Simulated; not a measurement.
# O8W2K4, PBE: a self-consistent calculation at fixed positions

Program: an electronic-structure code (development build), plane waves with its own PAW datasets. The cell matches entry 2107025 of the Crystallography Open Database, at 0.989 times its volume per atom.

## Input

Lengths are in Å, energies in eV and positions fractional. Keys for the starting density, mixing and convergence are left out.

```yaml
crystal:
  lattice:
    - [0.0, 6.082981, 0.0]
    - [6.172656, -3.04149, 0.0]
    - [3.297404, 0.0, -6.772684]
  atoms:
    - { symbol: O, position: [0.336, 0.672, 0.623] }
    - { symbol: O, position: [0.664, 0.328, 0.377] }
    - { symbol: W, position: [0.1755, 0.351, 0.7725] }
    - { symbol: W, position: [0.8245, 0.649, 0.2275] }
    - { symbol: O, position: [0.084, 0.168, 0.649] }
    - { symbol: O, position: [0.916, 0.832, 0.351] }
    - { symbol: O, position: [0.38, 0.282, 0.926] }
    - { symbol: O, position: [0.098, 0.718, 0.074] }
    - { symbol: O, position: [0.62, 0.718, 0.074] }
    - { symbol: O, position: [0.902, 0.282, 0.926] }
    - { symbol: K, position: [0.846, 0.692, 0.741] }
    - { symbol: K, position: [0.154, 0.308, 0.259] }
    - { symbol: K, position: [0.51, 0.02, 0.765] }
    - { symbol: K, position: [0.49, 0.98, 0.235] }
kpoints:
  mp_grid: { grid: [4, 3, 3], shift: [0.5, 0.0, 0.0] }
magnetization:
  spin_polarized: false
scf:
  occupations: { method: fermi_dirac }
  lower_state_search: "off"
hamiltonian:
  pseudopotentials: { kind: paw }
  xc: pbe
basis:
  ecutwfc: 420
```

## Result

- Free energy: -31471.4046 eV per cell, -2247.9575 eV per atom (its zero depends on the PAW datasets)
- Energy extrapolated to zero smearing: -31471.4046 eV per cell
- Valence electrons: 112
- k-points at the start of the run: 18
- Spin: not polarised

Electrons near each atom are the smooth valence density's integral over a sphere (radii in Å: O 0.95, W 1.40, K 1.40). The spheres may overlap, only waves up to 11 Å⁻¹ are summed, and the values aren't ionic charges.

| Atom | Electrons |
|---|---|
| O 1 | 5.72 |
| O 2 | 5.72 |
| W 3 | 14.15 |
| W 4 | 14.15 |
| O 5 | 5.78 |
| O 6 | 5.78 |
| O 7 | 5.74 |
| O 8 | 5.74 |
| O 9 | 5.74 |
| O 10 | 5.74 |
| K 11 | 7.85 |
| K 12 | 7.85 |
| K 13 | 7.85 |
| K 14 | 7.85 |

Long-wave Fourier components of the smooth valence density, as its integral over the cell times exp(-iG·r), in electrons:

| h k l | d, Å | Re | Im |
|---|---|---|---|
| 0 0 1 | 6.773 | 9.55 | 0.00 |
| 0 1 1 | 5.682 | 13.0 | 0.00 |
| 0 1 0 | 5.550 | -8.02 | 0.00 |
| 1 0 0 | 5.334 | 8.45 | 0.00 |
| 1 -1 0 | 5.334 | 8.45 | 0.00 |
| 1 0 1 | 4.699 | 16.3 | 0.00 |
| 1 -1 -1 | 4.699 | 16.3 | 0.00 |
| 1 -1 1 | 3.818 | -16.8 | 0.00 |
| 1 0 -1 | 3.818 | -16.8 | 0.00 |
| 0 1 2 | 3.699 | 20.4 | 0.00 |
| 0 1 -1 | 3.591 | -17.0 | 0.00 |
| 1 1 1 | 3.392 | -9.58 | 0.00 |
| 1 -2 -1 | 3.392 | -9.58 | 0.00 |
| 0 0 2 | 3.386 | -28.6 | 0.00 |

This state isn't known to be the ground state.
